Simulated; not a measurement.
# Hg2CuHf, PBE: a self-consistent calculation at fixed positions

Program: an electronic-structure code (development build), plane waves with its own PAW datasets. The cell is strained, with displaced atoms. It was generated, and needn't be a real material.

## Input

Lengths are in Å, energies in eV and positions fractional. Keys for the starting density, mixing and convergence are left out.

```yaml
crystal:
  lattice:
    - [-0.053356, 3.428199, 3.474488]
    - [3.519025, -0.104467, 3.5256]
    - [3.453951, 3.414236, -0.039393]
  atoms:
    - { symbol: Hg, position: [0.028573, 0.995251, 0.935531] }
    - { symbol: Hg, position: [0.766913, 0.707553, 0.782998] }
    - { symbol: Cu, position: [0.526604, 0.487924, 0.503173] }
    - { symbol: Hf, position: [0.240265, 0.251499, 0.266379] }
kpoints:
  mp_grid: { grid: [5, 4, 5], shift: [0.0, 0.0, 0.5] }
magnetization:
  spin_polarized: false
scf:
  occupations: { method: fermi_dirac, width: 0.0314 }
  lower_state_search: "off"
hamiltonian:
  pseudopotentials: { kind: paw }
  xc: pbe
basis:
  ecutwfc: 420
```

## Result

- Free energy: -49972.3059 eV per cell, -12493.0765 eV per atom (its zero depends on the PAW datasets)
- Energy extrapolated to zero smearing: -49972.3025 eV per cell
- Valence electrons: 85
- k-points at the start of the run: 51
- Spin: not polarised

Electrons near each atom are the smooth valence density's integral over a sphere (radii in Å: Hg 1.40, Cu 1.40, Hf 1.40). The spheres may overlap, only waves up to 11 Å⁻¹ are summed, and the values aren't ionic charges.

| Atom | Electrons |
|---|---|
| Hg 1 | 18.70 |
| Hg 2 | 18.54 |
| Cu 3 | 18.30 |
| Hf 4 | 23.69 |

Long-wave Fourier components of the smooth valence density, as its integral over the cell times exp(-iG·r), in electrons:

| h k l | d, Å | Re | Im |
|---|---|---|---|
| 0 1 0 | 4.129 | -5.20 | -6.41 |
| 1 0 0 | 4.049 | 1.83 | -5.10 |
| 0 0 1 | 4.027 | -1.28 | 1.05 |
| 1 1 1 | 3.967 | -1.15 | 10.6 |
| 1 1 0 | 3.519 | -3.44 | -6.76 |
| 0 1 1 | 3.512 | -4.59 | 8.13 |
| 1 0 1 | 3.471 | -3.28 | 5.31 |
| 1 -1 0 | 2.511 | 48.0 | -8.14 |
| 0 1 -1 | 2.504 | 47.2 | 3.61 |
| 1 2 1 | 2.489 | 48.3 | 3.81 |
| 1 0 -1 | 2.482 | 46.7 | -4.16 |
| 2 1 1 | 2.440 | 47.4 | -4.22 |
| 1 1 2 | 2.428 | 45.1 | -0.31 |
| 1 2 0 | 2.143 | -0.47 | 4.46 |

This state isn't known to be the ground state.
